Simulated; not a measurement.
# F6Cr2K2, a composed functional +U: a self-consistent calculation at fixed positions

Program: an electronic-structure code (development build), plane waves with its own PAW datasets. The cell matches entry 4124105 of the Crystallography Open Database, at 1.046 times its volume per atom.

## Input

Lengths are in Å, energies in eV and positions fractional. Keys for the starting density, mixing and convergence are left out.

```yaml
crystal:
  lattice:
    - [-3.071411, 3.071411, 4.070971]
    - [3.071411, -3.071411, 4.070971]
    - [3.071411, 3.071411, -4.070971]
  atoms:
    - { symbol: F, position: [0.75, 0.25, 0.5] }
    - { symbol: F, position: [0.25, 0.75, 0.5] }
    - { symbol: Cr, position: [0.5, 0.0, 0.5] }
    - { symbol: Cr, position: [0.0, 0.5, 0.5] }
    - { symbol: K, position: [0.25, 0.25, 0.0] }
    - { symbol: K, position: [0.75, 0.75, 0.0] }
    - { symbol: F, position: [0.732, 0.232, 0.964] }
    - { symbol: F, position: [0.232, 0.268, 0.5] }
    - { symbol: F, position: [0.268, 0.768, 0.036] }
    - { symbol: F, position: [0.768, 0.732, 0.5] }
kpoints:
  mp_grid: { grid: [4, 4, 4], shift: [0.0, 0.0, 0.0] }
magnetization:
  spin_polarized: false
scf:
  occupations: { method: fermi_dirac }
  lower_state_search: "off"
hamiltonian:
  pseudopotentials: { kind: paw }
  xc: { exchange: { rpw86: 0.81, pbe: 0.19 }, correlation: pbe }
  hubbard: { projectors: atomic, sites: [{ species: Cr, l: d, u_eff: 2.46 }] }
basis:
  ecutwfc: 420
```

## Result

- Free energy: -14781.6146 eV per cell, -1478.1615 eV per atom (its zero depends on the PAW datasets)
- Energy extrapolated to zero smearing: -14781.5821 eV per cell
- Valence electrons: 88
- k-points at the start of the run: 13
- Spin: not polarised

Electrons near each atom are the smooth valence density's integral over a sphere (radii in Å: F 0.96, Cr 1.40, K 1.40). The spheres may overlap, only waves up to 11 Å⁻¹ are summed, and the values aren't ionic charges.

| Atom | Electrons |
|---|---|
| F 1 | 6.72 |
| F 2 | 6.72 |
| Cr 3 | 13.28 |
| Cr 4 | 13.28 |
| K 5 | 7.81 |
| K 6 | 7.81 |
| F 7 | 6.70 |
| F 8 | 6.70 |
| F 9 | 6.70 |
| F 10 | 6.70 |

Eigenvalues of the Hubbard occupation matrices (for one spin):

- Cr 3 3d: 0.16 0.20 0.28 0.97 0.98
- Cr 4 3d: 0.16 0.20 0.28 0.97 0.98

Long-wave Fourier components of the smooth valence density, as its integral over the cell times exp(-iG·r), in electrons:

| h k l | d, Å | Re | Im |
|---|---|---|---|
| 0 0 1 | 4.344 | -22.1 | 0.00 |
| 1 -1 0 | 4.344 | -22.1 | 0.00 |
| 1 1 -1 | 4.071 | 21.8 | 0.00 |
| 1 -1 1 | 3.071 | 18.5 | 0.00 |
| 1 -1 -1 | 3.071 | 18.5 | 0.00 |
| 0 2 -1 | 2.970 | -17.9 | 0.00 |
| 1 1 0 | 2.970 | -17.9 | 0.00 |
| 1 1 -2 | 2.970 | -17.9 | 0.00 |
| 2 0 -1 | 2.970 | -17.9 | 0.00 |
| 2 -1 0 | 2.603 | 4.33 | 0.00 |
| 0 1 1 | 2.603 | 4.33 | 0.00 |
| 0 1 -2 | 2.603 | -4.33 | 0.00 |
| 1 0 1 | 2.603 | -4.33 | 0.00 |
| 1 0 -2 | 2.603 | 4.33 | 0.00 |

A later search on this cell and these settings reached a state 31 meV per atom lower, so the state above isn't the ground state.
